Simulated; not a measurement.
# FeAlF5, r2SCAN +U: a self-consistent calculation at fixed positions

Program: an electronic-structure code (development build), plane waves with its own PAW datasets. The cell is strained, with displaced atoms. It was generated, and needn't be a real material.

## Input

Lengths are in Å, energies in eV and positions fractional. Keys for the starting density, mixing and convergence are left out.

```yaml
crystal:
  lattice:
    - [-0.006601, 0.003696, 3.586189]
    - [3.728936, -3.112017, 1.78298]
    - [3.750446, 3.129873, -1.796765]
  atoms:
    - { symbol: Fe, position: [0.991344, 0.999299, 0.001822] }
    - { symbol: Al, position: [0.003958, 0.494067, 0.498826] }
    - { symbol: F, position: [0.984315, 0.747022, 0.743129] }
    - { symbol: F, position: [0.997617, 0.258456, 0.250422] }
    - { symbol: F, position: [0.503943, 0.498398, 0.499352] }
    - { symbol: F, position: [0.712753, 0.791696, 0.212452] }
    - { symbol: F, position: [0.291998, 0.209108, 0.787582] }
kpoints:
  mp_grid: { grid: [6, 4, 4], shift: [0.5, 0.5, 0.0] }
magnetization:
  spin_polarized: true
scf:
  occupations: { method: fermi_dirac }
hamiltonian:
  pseudopotentials: { kind: paw }
  xc: r2scan
  hubbard:
    projectors: all-electron-ortho-atomic
    sites: [{ species: Fe, l: d, u_eff: 5.45 }]
basis:
  ecutwfc: 500
```

## Result

- Free energy: -9082.3885 eV per cell, -1297.4841 eV per atom (its zero depends on the PAW datasets)
- Energy extrapolated to zero smearing: -9082.3885 eV per cell
- Valence electrons: 54
- k-points at the start of the run: 48
- Spin: collinear
- Total spin moment of the cell: about 4.0 μB

Electrons near each atom are the smooth valence density's integral over a sphere (radii in Å: Fe 1.40, Al 1.40, F 0.96). The spheres may overlap, only waves up to 11 Å⁻¹ are summed, and the values aren't ionic charges. The spin moments are the program's own, from other spheres that don't overlap.

| Atom | Electrons | Spin moment, μB |
|---|---|---|
| Fe 1 | 15.30 | 3.40 |
| Al 2 | 4.53 | 0.00 |
| F 3 | 6.82 | 0.03 |
| F 4 | 6.83 | 0.03 |
| F 5 | 6.86 | 0.00 |
| F 6 | 6.80 | 0.03 |
| F 7 | 6.81 | 0.03 |

Eigenvalues of the Hubbard occupation matrices (spin up; spin down):

- Fe 1 3d: 0.99 1.00 1.00 1.00 1.00; 0.02 0.03 0.03 0.08 0.99

Long-wave Fourier components of the smooth valence density, as its integral over the cell times exp(-iG·r), in electrons:

| h k l | d, Å | Re | Im |
|---|---|---|---|
| 0 0 1 | 4.805 | 8.46 | -0.19 |
| 0 1 0 | 4.783 | 8.59 | -0.04 |
| 0 1 1 | 3.740 | 19.2 | -0.03 |
| 1 0 -1 | 3.238 | 5.63 | 0.80 |
| 1 1 0 | 3.229 | 4.53 | 0.76 |
| 0 1 -1 | 3.123 | 18.8 | -0.17 |
| 1 0 0 | 3.113 | 14.7 | 1.43 |
| 1 1 -1 | 3.107 | 14.7 | 1.18 |
| 0 0 2 | 2.403 | -3.37 | -0.57 |
| 1 0 -2 | 2.397 | -6.50 | 0.80 |
| 1 -1 -1 | 2.393 | -6.92 | 0.30 |
| 1 1 1 | 2.391 | -6.42 | 0.00 |
| 0 2 0 | 2.391 | -3.13 | 0.57 |
| 1 2 0 | 2.383 | -6.82 | 0.50 |

This state isn't known to be the ground state.
